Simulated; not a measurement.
# GdS2Na, r2SCAN: a self-consistent calculation at fixed positions

Program: an electronic-structure code (development build), plane waves with its own PAW datasets. The cell is strained, with displaced atoms. It was generated, and needn't be a real material.

## Input

Lengths are in Å, energies in eV and positions fractional. Keys for the starting density, mixing and convergence are left out.

```yaml
crystal:
  lattice:
    - [4.205491, -0.078694, -0.05359]
    - [-2.170896, 3.604002, -0.075348]
    - [-0.043273, -2.571667, 6.796073]
  atoms:
    - { symbol: Gd, position: [0.988516, 0.01666, 0.007904] }
    - { symbol: S, position: [0.266664, 0.595882, 0.795343] }
    - { symbol: S, position: [0.790952, 0.533929, 0.219582] }
    - { symbol: Na, position: [0.504737, 0.971344, 0.506429] }
kpoints:
  mp_grid: { grid: [5, 6, 3], shift: [0.5, 0.0, 0.5] }
magnetization:
  spin_polarized: true
scf:
  occupations: { method: fermi_dirac }
hamiltonian:
  pseudopotentials: { kind: paw }
  xc: r2scan
basis:
  ecutwfc: 500
```

## Result

- Free energy: -12654.5737 eV per cell, -3163.6434 eV per atom (its zero depends on the PAW datasets)
- Energy extrapolated to zero smearing: -12654.5737 eV per cell
- Valence electrons: 39
- k-points at the start of the run: 46
- Spin: collinear
- Total spin moment of the cell: about 7.0 μB

Electrons near each atom are the smooth valence density's integral over a sphere (radii in Å: Gd 1.40, S 1.32, Na 1.40). The spheres may overlap, only waves up to 11 Å⁻¹ are summed, and the values aren't ionic charges. The spin moments are the program's own, from other spheres that don't overlap.

| Atom | Electrons | Spin moment, μB |
|---|---|---|
| Gd 1 | 15.62 | 6.95 |
| S 2 | 5.41 | -0.03 |
| S 3 | 5.40 | -0.03 |
| Na 4 | 8.19 | 0.00 |

Long-wave Fourier components of the smooth valence density, as the integral over the cell of the density times exp(-iG·r), in electrons:

| h k l | d, Å | Re | Im |
|---|---|---|---|
| 0 0 1 | 6.718 | 9.84 | -0.56 |
| 1 -1 0 | 3.618 | 2.88 | 3.14 |
| 0 1 -1 | 3.539 | 4.53 | -2.08 |
| 1 0 0 | 3.473 | 5.04 | 0.95 |
| 1 -1 1 | 3.465 | 11.6 | -1.50 |
| 1 0 -1 | 3.412 | 12.1 | 2.33 |
| 0 0 2 | 3.359 | 12.5 | -1.15 |
| 0 1 0 | 3.295 | 12.3 | 2.55 |
| 0 1 -2 | 2.990 | 21.7 | 0.05 |
| 1 -1 -1 | 2.964 | 21.0 | 2.43 |
| 1 0 1 | 2.837 | 21.0 | -1.33 |
| 1 0 -2 | 2.740 | 0.68 | 1.54 |
| 1 -1 2 | 2.727 | 2.45 | 2.45 |
| 0 1 1 | 2.594 | 1.27 | -1.51 |

This state isn't known to be the ground state.
